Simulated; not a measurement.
# NaVO3, PBE +U: a self-consistent calculation at fixed positions

Program: an electronic-structure code (development build), plane waves with its own PAW datasets. The cell is a known structure type with other elements put in, then strained and with its atoms displaced. It was generated, and needn't be a real material.

## Input

Lengths are in Å, energies in eV and positions fractional. Keys for the starting density, mixing and convergence are left out.

```yaml
crystal:
  lattice:
    - [3.758131, 0.040305, 0.016236]
    - [0.040305, 3.758064, 0.045587]
    - [0.016236, 0.045587, 3.754718]
  atoms:
    - { symbol: Na, position: [0.989867, 0.017543, 0.979729] }
    - { symbol: V, position: [0.532287, 0.475419, 0.487067] }
    - { symbol: O, position: [0.48582, 0.446725, 0.977294] }
    - { symbol: O, position: [0.014263, 0.491835, 0.499725] }
    - { symbol: O, position: [0.489429, 0.006856, 0.512709] }
kpoints:
  mp_grid: { grid: [5, 5, 5], shift: [0.0, 0.5, 0.5] }
magnetization:
  spin_polarized: true
scf:
  occupations: { method: fermi_dirac }
hamiltonian:
  pseudopotentials: { kind: paw }
  xc: pbe
  hubbard: { projectors: atomic, sites: [{ species: V, l: d, u_eff: 2.32 }] }
basis:
  ecutwfc: 420
```

## Result

- Free energy: -6101.2791 eV per cell, -1220.2558 eV per atom (its zero depends on the PAW datasets)
- Energy extrapolated to zero smearing: -6101.2753 eV per cell
- Valence electrons: 40
- k-points at the start of the run: 63
- Spin: collinear, with every site's spin moment under 0.01 μB

Electrons near each atom are the smooth valence density's integral over a sphere (radii in Å: Na 1.40, V 1.40, O 0.95). The spheres may overlap, only waves up to 11 Å⁻¹ are summed, and the values aren't ionic charges.

| Atom | Electrons |
|---|---|
| Na 1 | 8.32 |
| V 2 | 13.85 |
| O 3 | 5.70 |
| O 4 | 5.70 |
| O 5 | 5.71 |

Eigenvalues of the Hubbard occupation matrices (spin up; spin down):

- V 2 3d: 0.41 0.42 0.43 0.54 0.54; 0.41 0.42 0.43 0.54 0.54

Long-wave Fourier components of the smooth valence density, as the integral over the cell of the density times exp(-iG·r), in electrons:

| h k l | d, Å | Re | Im |
|---|---|---|---|
| 1 0 0 | 3.757 | -6.92 | 1.13 |
| 0 1 0 | 3.757 | -6.76 | -4.39 |
| 0 0 1 | 3.754 | -7.14 | 1.28 |
| 0 1 1 | 2.688 | 9.92 | 0.69 |
| 1 1 0 | 2.685 | 9.27 | 1.10 |
| 1 0 1 | 2.667 | 9.54 | -0.38 |
| 1 0 -1 | 2.645 | 9.22 | -1.31 |
| 1 -1 0 | 2.629 | 8.90 | -2.39 |
| 0 1 -1 | 2.624 | 9.39 | -1.65 |
| 1 1 1 | 2.208 | 9.17 | 1.77 |
| 1 -1 -1 | 2.165 | 9.77 | 1.79 |
| 1 1 -1 | 2.160 | 9.32 | 0.92 |
| 1 -1 1 | 2.142 | 9.36 | 2.67 |
| 2 0 0 | 1.879 | 17.9 | -1.02 |

This state isn't known to be the ground state.
